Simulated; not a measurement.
# U2O4, PBE +U: a self-consistent calculation at fixed positions

Program: an electronic-structure code (development build), plane waves with its own PAW datasets. The cell is a known structure type with other elements put in, at an estimated volume. It was generated, and needn't be a real material.

## Input

Lengths are in Å, energies in eV and positions fractional. Keys for the starting density, mixing and convergence are left out.

```yaml
crystal:
  lattice:
    - [2.77437473, 2.77437473, 0.0]
    - [-2.77437473, 2.77437473, 0.0]
    - [0.0, 0.0, 5.54874946]
  symmetry: { detect: false, time_reversal: true }
  atoms:
    - { symbol: U, position: [0.0, 0.0, 0.0], spin: 2.0 }
    - { symbol: U, position: [0.5, 0.5, 0.5], spin: 2.0 }
    - { symbol: O, position: [0.5, 0.0, 0.25] }
    - { symbol: O, position: [0.0, 0.5, 0.75] }
    - { symbol: O, position: [0.5, 0.0, 0.75] }
    - { symbol: O, position: [0.0, 0.5, 0.25] }
kpoints:
  mp_grid: { grid: [5, 5, 3], shift: [0.5, 0.5, 0.0] }
magnetization:
  spin_polarized: true
scf:
  occupations: { method: fermi_dirac }
hamiltonian:
  pseudopotentials: { kind: paw }
  xc: pbe
  hubbard:
    projectors: all-electron-ortho-atomic
    sites: [{ species: U, l: f, u_eff: 2.89 }]
basis:
  ecutwfc: 420
```

## Result

- Free energy: -30457.6567 eV per cell, -5076.2761 eV per atom (its zero depends on the PAW datasets)
- Energy extrapolated to zero smearing: -30457.6567 eV per cell
- Valence electrons: 52
- k-points at the start of the run: 38
- Spin: collinear
- Total spin moment of the cell: about 4.0 μB

Electrons near each atom are the smooth valence density's integral over a sphere (radii in Å: U 1.40, O 0.95). The spheres may overlap, only waves up to 11 Å⁻¹ are summed, and the values aren't ionic charges. The spin moments are the program's own, from other spheres that don't overlap.

| Atom | Electrons | Spin moment, μB |
|---|---|---|
| U 1 | 10.82 | 1.76 |
| U 2 | 10.82 | 1.76 |
| O 3 | 5.72 | -0.02 |
| O 4 | 5.72 | -0.02 |
| O 5 | 5.72 | -0.02 |
| O 6 | 5.72 | -0.02 |

Long-wave Fourier components of the smooth valence density, as the integral over the cell of the density times exp(-iG·r), in electrons:

| h k l | d, Å | Re | Im |
|---|---|---|---|
| 1 0 1 | 3.204 | 12.2 | 0.00 |
| 1 0 -1 | 3.204 | 12.2 | 0.00 |
| 0 1 1 | 3.204 | 12.2 | 0.00 |
| 0 1 -1 | 3.204 | 12.2 | 0.00 |
| 0 0 2 | 2.774 | -7.70 | 0.00 |
| 1 1 0 | 2.774 | -7.72 | 0.00 |
| 1 -1 0 | 2.774 | -7.72 | 0.00 |
| 1 1 -1 | 2.482 | 0.03 | 0.00 |
| 1 -1 -1 | 2.482 | -0.03 | 0.00 |
| 0 1 2 | 2.265 | -0.05 | 0.00 |
| 0 1 -2 | 2.265 | 0.05 | 0.00 |
| 2 0 0 | 1.962 | 15.6 | 0.00 |
| 0 2 0 | 1.962 | 15.6 | 0.00 |
| 1 1 2 | 1.962 | 15.7 | 0.00 |

This state isn't known to be the ground state. An open f shell has many self-consistent states, and a run often ends in a higher one.
